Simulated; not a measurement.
# GeI2, r2SCAN: a self-consistent calculation at fixed positions

Program: an electronic-structure code (development build), plane waves with its own PAW datasets. The cell matches entry 9009105 of the Crystallography Open Database, at 1.026 times its volume per atom.

## Input

Lengths are in Å, energies in eV and positions fractional. Keys for the starting density, mixing and convergence are left out.

```yaml
crystal:
  lattice:
    - [2.082617, 3.607193, 0.0]
    - [-2.082617, 3.607193, 0.0]
    - [0.0, 0.0, 6.847927]
  atoms:
    - { symbol: Ge, position: [0.0, 0.0, 0.0] }
    - { symbol: I, position: [0.33333, 0.33334, 0.25] }
    - { symbol: I, position: [0.66667, 0.66666, 0.75] }
kpoints:
  mp_grid: { grid: [5, 5, 3], shift: [0.0, 0.0, 0.0] }
magnetization:
  spin_polarized: false
scf:
  occupations: { method: fermi_dirac, width: 0.0104 }
  lower_state_search: "off"
hamiltonian:
  pseudopotentials: { kind: paw }
  xc: r2scan
basis:
  ecutwfc: 500
```

## Result

- Free energy: -19359.8213 eV per cell, -6453.2738 eV per atom (its zero depends on the PAW datasets)
- Energy extrapolated to zero smearing: -19359.8213 eV per cell
- Valence electrons: 48
- k-points at the start of the run: 12
- Spin: not polarised

Electrons near each atom are the smooth valence density's integral over a sphere (radii in Å: Ge 1.40, I 1.40). The spheres may overlap, only waves up to 11 Å⁻¹ are summed, and the values aren't ionic charges.

| Atom | Electrons |
|---|---|
| Ge 1 | 12.51 |
| I 2 | 15.08 |
| I 3 | 15.08 |

Long-wave Fourier components of the smooth valence density, as its integral over the cell times exp(-iG·r), in electrons:

| h k l | d, Å | Re | Im |
|---|---|---|---|
| 0 0 1 | 6.848 | 12.7 | 0.00 |
| 1 0 0 | 3.607 | -1.14 | 0.00 |
| 1 1 0 | 3.607 | -1.14 | 0.00 |
| 0 1 0 | 3.607 | -1.14 | 0.00 |
| 0 0 2 | 3.424 | -12.2 | 0.00 |
| 1 0 1 | 3.192 | -8.54 | 0.00 |
| 1 0 -1 | 3.192 | 28.3 | 0.00 |
| 1 1 1 | 3.192 | 28.3 | 0.00 |
| 1 1 -1 | 3.192 | -8.54 | 0.00 |
| 0 1 1 | 3.192 | -8.54 | 0.00 |
| 0 1 -1 | 3.192 | 28.3 | 0.00 |
| 0 1 2 | 2.483 | 16.9 | 0.00 |
| 0 1 -2 | 2.483 | 17.0 | 0.00 |
| 1 0 2 | 2.483 | 16.9 | 0.00 |

This state isn't known to be the ground state.
